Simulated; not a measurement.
# BrLu, r2SCAN: a self-consistent calculation at fixed positions

Program: an electronic-structure code (development build), plane waves with its own PAW datasets. The cell is disordered. It was generated, and needn't be a real material.

## Input

Lengths are in Å, energies in eV and positions fractional. Keys for the starting density, mixing and convergence are left out.

```yaml
crystal:
  lattice:
    - [4.189863, 0.47158, 0.078133]
    - [0.141363, 3.166313, -0.349808]
    - [-0.216383, 0.265579, 4.004992]
  atoms:
    - { symbol: Br, position: [0.50465, 0.210939, 0.219152] }
    - { symbol: Lu, position: [0.891787, 0.633728, 0.72712] }
kpoints:
  mp_grid: { grid: [4, 6, 5], shift: [0.0, 0.0, 0.5] }
magnetization:
  spin_polarized: false
scf:
  occupations: { method: fermi_dirac }
  lower_state_search: "off"
hamiltonian:
  pseudopotentials: { kind: paw }
  xc: r2scan
basis:
  ecutwfc: 500
```

## Result

- Free energy: -17537.4530 eV per cell, -8768.7265 eV per atom (its zero depends on the PAW datasets)
- Energy extrapolated to zero smearing: -17537.4280 eV per cell
- Valence electrons: 32
- k-points at the start of the run: 62
- Spin: not polarised

Electrons near each atom are the smooth valence density's integral over a sphere (radii in Å: Br 1.40, Lu 1.40). The spheres may overlap, only waves up to 11 Å⁻¹ are summed, and the values aren't ionic charges.

| Atom | Electrons |
|---|---|
| Br 1 | 6.16 |
| Lu 2 | 22.83 |

Long-wave Fourier components of the smooth valence density, as its integral over the cell times exp(-iG·r), in electrons:

| h k l | d, Å | Re | Im |
|---|---|---|---|
| 1 0 0 | 4.166 | 11.2 | 12.7 |
| 0 0 1 | 4.014 | -2.03 | 15.4 |
| 0 1 0 | 3.148 | -10.8 | 10.0 |
| 1 0 -1 | 2.921 | 8.04 | -17.3 |
| 1 0 1 | 2.861 | -12.7 | 14.0 |
| 1 1 0 | 2.718 | -16.2 | 4.71 |
| 0 1 -1 | 2.530 | 14.6 | 8.51 |
| 0 1 1 | 2.428 | -11.1 | -12.1 |
| 1 -1 0 | 2.346 | -1.12 | -16.0 |
| 1 1 -1 | 2.305 | 2.78 | 13.6 |
| 1 1 1 | 2.200 | 0.88 | -13.2 |
| 2 0 0 | 2.083 | 3.68 | 12.9 |
| 1 -1 1 | 2.043 | 11.9 | 1.28 |
| 1 -1 -1 | 2.008 | -11.7 | 2.11 |

This state isn't known to be the ground state.
